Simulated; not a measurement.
# In4Ni4Y4, r2SCAN: a self-consistent calculation at fixed positions

Program: an electronic-structure code (development build), plane waves with its own PAW datasets. The cell is a known structure type with other elements put in, at an estimated volume. It was generated, and needn't be a real material.

## Input

Lengths are in Å, energies in eV and positions fractional. Keys for the starting density, mixing and convergence are left out.

```yaml
crystal:
  lattice:
    - [7.135003, 0.0, 0.0]
    - [0.0, 4.448002, 0.0]
    - [0.0, 0.0, 7.675004]
  atoms:
    - { symbol: In, position: [0.301, 0.25, 0.41] }
    - { symbol: In, position: [0.199, 0.75, 0.91] }
    - { symbol: In, position: [0.801, 0.25, 0.09] }
    - { symbol: In, position: [0.699, 0.75, 0.59] }
    - { symbol: Ni, position: [0.199, 0.25, 0.09] }
    - { symbol: Ni, position: [0.301, 0.75, 0.59] }
    - { symbol: Ni, position: [0.699, 0.25, 0.41] }
    - { symbol: Ni, position: [0.801, 0.75, 0.91] }
    - { symbol: "Y", position: [0.0, 0.25, 0.7] }
    - { symbol: "Y", position: [0.5, 0.75, 0.2] }
    - { symbol: "Y", position: [0.5, 0.25, 0.8] }
    - { symbol: "Y", position: [0.0, 0.75, 0.3] }
kpoints:
  mp_grid: { grid: [3, 4, 3], shift: [0.0, 0.5, 0.5] }
magnetization:
  spin_polarized: false
scf:
  occupations: { method: gaussian, width: 0.0907 }
  lower_state_search: "off"
hamiltonian:
  pseudopotentials: { kind: paw }
  xc: r2scan
basis:
  ecutwfc: 500
```

## Result

- Free energy: -61273.1901 eV per cell, -5106.0992 eV per atom (its zero depends on the PAW datasets)
- Energy extrapolated to zero smearing: -61273.1669 eV per cell
- Valence electrons: 168
- k-points at the start of the run: 8
- Spin: not polarised

Electrons near each atom are the smooth valence density's integral over a sphere (radii in Å: In 1.40, Ni 1.38, Y 1.40). The spheres may overlap, only waves up to 11 Å⁻¹ are summed, and the values aren't ionic charges.

| Atom | Electrons |
|---|---|
| In 1 | 11.75 |
| In 2 | 11.75 |
| In 3 | 11.75 |
| In 4 | 11.75 |
| Ni 5 | 17.62 |
| Ni 6 | 17.62 |
| Ni 7 | 17.62 |
| Ni 8 | 17.62 |
| Y 9 | 8.85 |
| Y 10 | 8.85 |
| Y 11 | 8.85 |
| Y 12 | 8.85 |

Long-wave Fourier components of the smooth valence density, as the integral over the cell of the density times exp(-iG·r), in electrons:

| h k l | d, Å | Re | Im |
|---|---|---|---|
| 1 0 1 | 5.226 | 18.6 | 0.00 |
| 1 0 -1 | 5.226 | 18.6 | 0.00 |
| 0 1 1 | 3.848 | -26.7 | 0.00 |
| 0 1 -1 | 3.848 | 26.7 | 0.00 |
| 0 0 2 | 3.837 | 19.7 | 0.00 |
| 2 0 0 | 3.567 | -50.5 | 0.00 |
| 1 1 1 | 3.387 | -19.4 | 0.00 |
| 1 1 -1 | 3.387 | -19.4 | 0.00 |
| 1 -1 1 | 3.387 | 19.4 | 0.00 |
| 1 -1 -1 | 3.387 | 19.4 | 0.00 |
| 1 0 2 | 3.380 | -20.8 | 0.00 |
| 1 0 -2 | 3.380 | 20.8 | 0.00 |
| 2 0 1 | 3.235 | -7.75 | 0.00 |
| 2 0 -1 | 3.235 | 7.75 | 0.00 |

This state isn't known to be the ground state. Spin polarisation was switched off, and a magnetic state may lie much lower.
